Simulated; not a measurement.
# SePd, r2SCAN: a self-consistent calculation at fixed positions

Program: an electronic-structure code (development build), plane waves with its own PAW datasets. The cell is a known structure type with other elements put in, then strained and with its atoms displaced. It was generated, and needn't be a real material.

## Input

Lengths are in Å, energies in eV and positions fractional. Keys for the starting density, mixing and convergence are left out.

```yaml
crystal:
  lattice:
    - [0.003036, 2.828711, 2.818892]
    - [2.845815, -0.009351, 2.831279]
    - [2.851087, 2.84637, -0.014623]
  atoms:
    - { symbol: Se, position: [0.418479, 0.528189, 0.520219] }
    - { symbol: Pd, position: [0.119341, 0.894991, 0.998275] }
kpoints:
  mp_grid: { grid: [6, 6, 6], shift: [0.5, 0.5, 0.5] }
magnetization:
  spin_polarized: false
scf:
  occupations: { method: fermi_dirac }
  lower_state_search: "off"
hamiltonian:
  pseudopotentials: { kind: paw }
  xc: r2scan
basis:
  ecutwfc: 500
```

## Result

- Free energy: -12463.6854 eV per cell, -6231.8427 eV per atom (its zero depends on the PAW datasets)
- Energy extrapolated to zero smearing: -12463.6511 eV per cell
- Valence electrons: 34
- k-points at the start of the run: 108
- Spin: not polarised

Electrons near each atom are the smooth valence density's integral over a sphere (radii in Å: Se 1.40, Pd 1.40). The spheres may overlap, only waves up to 11 Å⁻¹ are summed, and the values aren't ionic charges.

| Atom | Electrons |
|---|---|
| Se 1 | 14.95 |
| Pd 2 | 17.17 |

Long-wave Fourier components of the smooth valence density, as the integral over the cell of the density times exp(-iG·r), in electrons:

| h k l | d, Å | Re | Im |
|---|---|---|---|
| 0 0 1 | 3.294 | 1.06 | 1.59 |
| 0 1 0 | 3.286 | -1.48 | 9.68 |
| 1 1 1 | 3.272 | 1.17 | -3.36 |
| 1 0 0 | 3.267 | -0.92 | -14.0 |
| 0 1 1 | 2.847 | 18.6 | 3.84 |
| 1 0 1 | 2.842 | 17.8 | -3.64 |
| 1 1 0 | 2.832 | 20.8 | 2.40 |
| 0 1 -1 | 2.016 | 13.8 | 4.18 |
| 1 1 2 | 2.014 | 15.4 | 0.11 |
| 1 0 -1 | 2.009 | 11.6 | -0.53 |
| 1 -1 0 | 2.008 | 7.15 | -2.46 |
| 1 2 1 | 2.007 | 14.1 | 4.36 |
| 2 1 1 | 1.997 | 10.8 | -0.38 |
| 1 0 2 | 1.720 | -2.05 | -5.44 |

This state isn't known to be the ground state.
